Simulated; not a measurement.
# K4Ca2O8, r2SCAN: a self-consistent calculation at fixed positions

Program: an electronic-structure code (development build), plane waves with its own PAW datasets. The cell is a known structure type with other elements put in, then strained and with its atoms displaced. It was generated, and needn't be a real material.

## Input

Lengths are in Å, energies in eV and positions fractional. Keys for the starting density, mixing and convergence are left out.

```yaml
crystal:
  lattice:
    - [3.513468, -0.010215, -0.014301]
    - [1.773662, -5.804467, -0.007425]
    - [0.045064, -0.000523, -11.151081]
  atoms:
    - { symbol: K, position: [0.326797, 0.282011, 0.946115] }
    - { symbol: K, position: [0.585777, 0.75747, 0.445204] }
    - { symbol: K, position: [0.638899, 0.691674, 0.069124] }
    - { symbol: K, position: [0.333629, 0.290052, 0.548475] }
    - { symbol: Ca, position: [0.023651, 0.800074, 0.75793] }
    - { symbol: Ca, position: [0.893021, 0.202131, 0.254268] }
    - { symbol: O, position: [0.297629, 0.419248, 0.364286] }
    - { symbol: O, position: [0.693415, 0.610456, 0.870689] }
    - { symbol: O, position: [0.731917, 0.539289, 0.652638] }
    - { symbol: O, position: [0.357531, 0.41713, 0.132692] }
    - { symbol: O, position: [0.00396, 0.018924, 0.988626] }
    - { symbol: O, position: [0.993067, 0.025024, 0.524016] }
    - { symbol: O, position: [0.475286, 0.076652, 0.749591] }
    - { symbol: O, position: [0.479229, 0.902519, 0.244726] }
kpoints:
  mp_grid: { grid: [5, 3, 2], shift: [0.5, 0.5, 0.0] }
magnetization:
  spin_polarized: false
scf:
  occupations: { method: gaussian, width: 0.0901 }
  lower_state_search: "off"
hamiltonian:
  pseudopotentials: { kind: paw }
  xc: r2scan
basis:
  ecutwfc: 500
```

## Result

- Free energy: -14349.1858 eV per cell, -1024.9418 eV per atom (its zero depends on the PAW datasets)
- Energy extrapolated to zero smearing: -14349.1136 eV per cell
- Valence electrons: 104
- k-points at the start of the run: 16
- Spin: not polarised

Electrons near each atom are the smooth valence density's integral over a sphere (radii in Å: K 1.40, Ca 1.40, O 0.95). The spheres may overlap, only waves up to 11 Å⁻¹ are summed, and the values aren't ionic charges.

| Atom | Electrons |
|---|---|
| K 1 | 8.07 |
| K 2 | 7.97 |
| K 3 | 8.08 |
| K 4 | 8.11 |
| Ca 5 | 8.56 |
| Ca 6 | 8.44 |
| O 7 | 5.42 |
| O 8 | 5.41 |
| O 9 | 5.36 |
| O 10 | 5.45 |
| O 11 | 5.37 |
| O 12 | 5.43 |
| O 13 | 5.40 |
| O 14 | 5.45 |

Long-wave Fourier components of the smooth valence density, as its integral over the cell times exp(-iG·r), in electrons:

| h k l | d, Å | Re | Im |
|---|---|---|---|
| 0 0 1 | 11.151 | 0.84 | 0.55 |
| 0 1 0 | 5.799 | 0.49 | -1.66 |
| 0 0 2 | 5.575 | 2.21 | -0.32 |
| 0 1 1 | 5.145 | -8.86 | 3.21 |
| 0 1 -1 | 5.145 | 5.05 | 0.44 |
| 0 1 2 | 4.019 | -5.16 | -1.19 |
| 0 1 -2 | 4.019 | -1.95 | -5.04 |
| 0 0 3 | 3.717 | -1.33 | 1.04 |
| 1 1 0 | 3.368 | -7.32 | -2.76 |
| 1 0 0 | 3.357 | -9.37 | -0.12 |
| 1 1 1 | 3.231 | -4.77 | -4.66 |
| 1 0 1 | 3.221 | -3.03 | 6.75 |
| 1 1 -1 | 3.217 | 5.64 | 3.42 |
| 1 0 -1 | 3.208 | 2.26 | -3.85 |

This state isn't known to be the ground state.
